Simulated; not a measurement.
# Fe6Y2, a composed functional: a self-consistent calculation at fixed positions

Program: an electronic-structure code (development build), plane waves with its own PAW datasets. The cell is disordered. It was generated, and needn't be a real material.

## Input

Lengths are in Å, energies in eV and positions fractional. Keys for the starting density, mixing and convergence are left out.

```yaml
crystal:
  lattice:
    - [4.895086, -0.230135, -0.464211]
    - [-0.131927, 4.667892, 0.158905]
    - [0.42596, -0.170376, 5.15088]
  atoms:
    - { symbol: Fe, position: [0.330298, 0.403367, 0.288258] }
    - { symbol: Fe, position: [0.147338, 0.187719, 0.737995] }
    - { symbol: Fe, position: [0.656864, 0.873905, 0.536212] }
    - { symbol: Fe, position: [0.792871, 0.032203, 0.996505] }
    - { symbol: Fe, position: [0.498391, 0.637654, 0.93826] }
    - { symbol: Fe, position: [0.023266, 0.617707, 0.889884] }
    - { symbol: "Y", position: [0.175165, 0.894392, 0.313697] }
    - { symbol: "Y", position: [0.823368, 0.383337, 0.391321] }
kpoints:
  mp_grid: { grid: [4, 4, 4], shift: [0.0, 0.0, 0.5] }
magnetization:
  spin_polarized: false
scf:
  occupations: { method: fermi_dirac, width: 0.0296 }
  lower_state_search: "off"
hamiltonian:
  pseudopotentials: { kind: paw }
  xc: { exchange: { b88: 0.7, slater: 0.3 }, correlation: lda }
basis:
  ecutwfc: 420
```

## Result

- Free energy: -34629.6832 eV per cell, -4328.7104 eV per atom (its zero depends on the PAW datasets)
- Energy extrapolated to zero smearing: -34629.6507 eV per cell
- Valence electrons: 118
- k-points at the start of the run: 32
- Spin: not polarised

Electrons near each atom are the smooth valence density's integral over a sphere (radii in Å: Fe 1.40, Y 1.40). The spheres may overlap, only waves up to 11 Å⁻¹ are summed, and the values aren't ionic charges.

| Atom | Electrons |
|---|---|
| Fe 1 | 16.14 |
| Fe 2 | 15.82 |
| Fe 3 | 15.79 |
| Fe 4 | 15.94 |
| Fe 5 | 15.88 |
| Fe 6 | 15.92 |
| Y 7 | 9.56 |
| Y 8 | 9.52 |

Long-wave Fourier components of the smooth valence density, as its integral over the cell times exp(-iG·r), in electrons:

| h k l | d, Å | Re | Im |
|---|---|---|---|
| 0 0 1 | 5.171 | 10.2 | 5.29 |
| 1 0 0 | 4.907 | 4.79 | -0.43 |
| 0 1 0 | 4.658 | -1.65 | 5.79 |
| 1 0 -1 | 3.579 | 9.38 | -9.17 |
| 1 0 1 | 3.541 | 1.81 | 12.1 |
| 1 -1 0 | 3.518 | 17.3 | 27.5 |
| 0 1 -1 | 3.465 | -1.72 | 2.02 |
| 0 1 1 | 3.457 | -12.4 | 14.8 |
| 1 1 0 | 3.254 | -6.53 | 6.81 |
| 1 -1 -1 | 2.917 | 4.63 | 3.37 |
| 1 -1 1 | 2.901 | -6.98 | 7.79 |
| 1 1 -1 | 2.765 | 2.51 | 22.4 |
| 1 1 1 | 2.744 | 26.8 | -4.15 |
| 0 0 2 | 2.586 | 7.46 | 24.1 |

This state isn't known to be the ground state.
